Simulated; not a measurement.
# Cm2As2, PBE: a self-consistent calculation at fixed positions

Program: an electronic-structure code (development build), plane waves with its own PAW datasets. The cell is strained, with displaced atoms. It was generated, and needn't be a real material.

## Input

Lengths are in Å, energies in eV and positions fractional. Keys for the starting density, mixing and convergence are left out.

```yaml
crystal:
  lattice:
    - [-2.973841, 6.011861, 2.959001]
    - [2.960702, -0.003313, 2.952489]
    - [2.941397, 2.981713, 0.015992]
  atoms:
    - { symbol: Cm, position: [0.246131, 0.756815, 0.511305] }
    - { symbol: Cm, position: [0.771099, 0.225461, 0.549821] }
    - { symbol: As, position: [0.018363, 0.981544, 0.029356] }
    - { symbol: As, position: [0.470451, 0.448538, 0.00449] }
kpoints:
  mp_grid: { grid: [3, 5, 5], shift: [0.0, 0.0, 0.0] }
magnetization:
  spin_polarized: true
scf:
  occupations: { method: tetrahedron }
hamiltonian:
  pseudopotentials: { kind: paw }
  xc: pbe
basis:
  ecutwfc: 420
```

## Result

- Free energy: -42105.6980 eV per cell, -10526.4245 eV per atom (its zero depends on the PAW datasets)
- Valence electrons: 66
- k-points at the start of the run: 38
- Spin: collinear
- Total spin moment of the cell: about 14.0 μB

Electrons near each atom are the smooth valence density's integral over a sphere (radii in Å: Cm 1.40, As 1.40). The spheres may overlap, only waves up to 11 Å⁻¹ are summed, and the values aren't ionic charges. The spin moments are the program's own, from other spheres that don't overlap.

| Atom | Electrons | Spin moment, μB |
|---|---|---|
| Cm 1 | 15.44 | 6.52 |
| Cm 2 | 15.29 | 6.74 |
| As 3 | 14.31 | -0.07 |
| As 4 | 14.23 | -0.07 |

Long-wave Fourier components of the smooth valence density, as its integral over the cell times exp(-iG·r), in electrons:

| h k l | d, Å | Re | Im |
|---|---|---|---|
| 1 0 0 | 6.871 | 2.56 | -4.32 |
| 1 0 1 | 3.585 | -4.67 | -4.00 |
| 0 1 1 | 3.564 | 0.96 | -4.17 |
| 0 1 0 | 3.560 | 2.72 | -2.12 |
| 2 0 0 | 3.436 | -0.26 | 3.81 |
| 1 -1 0 | 3.431 | 0.45 | -1.72 |
| 1 1 1 | 3.426 | -0.53 | 7.19 |
| 0 0 1 | 3.401 | 0.79 | 1.75 |
| 2 0 1 | 2.994 | 36.3 | -6.07 |
| 1 -1 -1 | 2.954 | 38.6 | -0.04 |
| 1 1 0 | 2.946 | 37.4 | 4.94 |
| 2 -1 0 | 2.738 | -4.87 | -2.92 |
| 2 1 1 | 2.731 | -1.38 | -7.88 |
| 1 0 -1 | 2.697 | 0.93 | -1.22 |

This state isn't known to be the ground state. An open f shell has many self-consistent states, and a run often ends in a higher one.
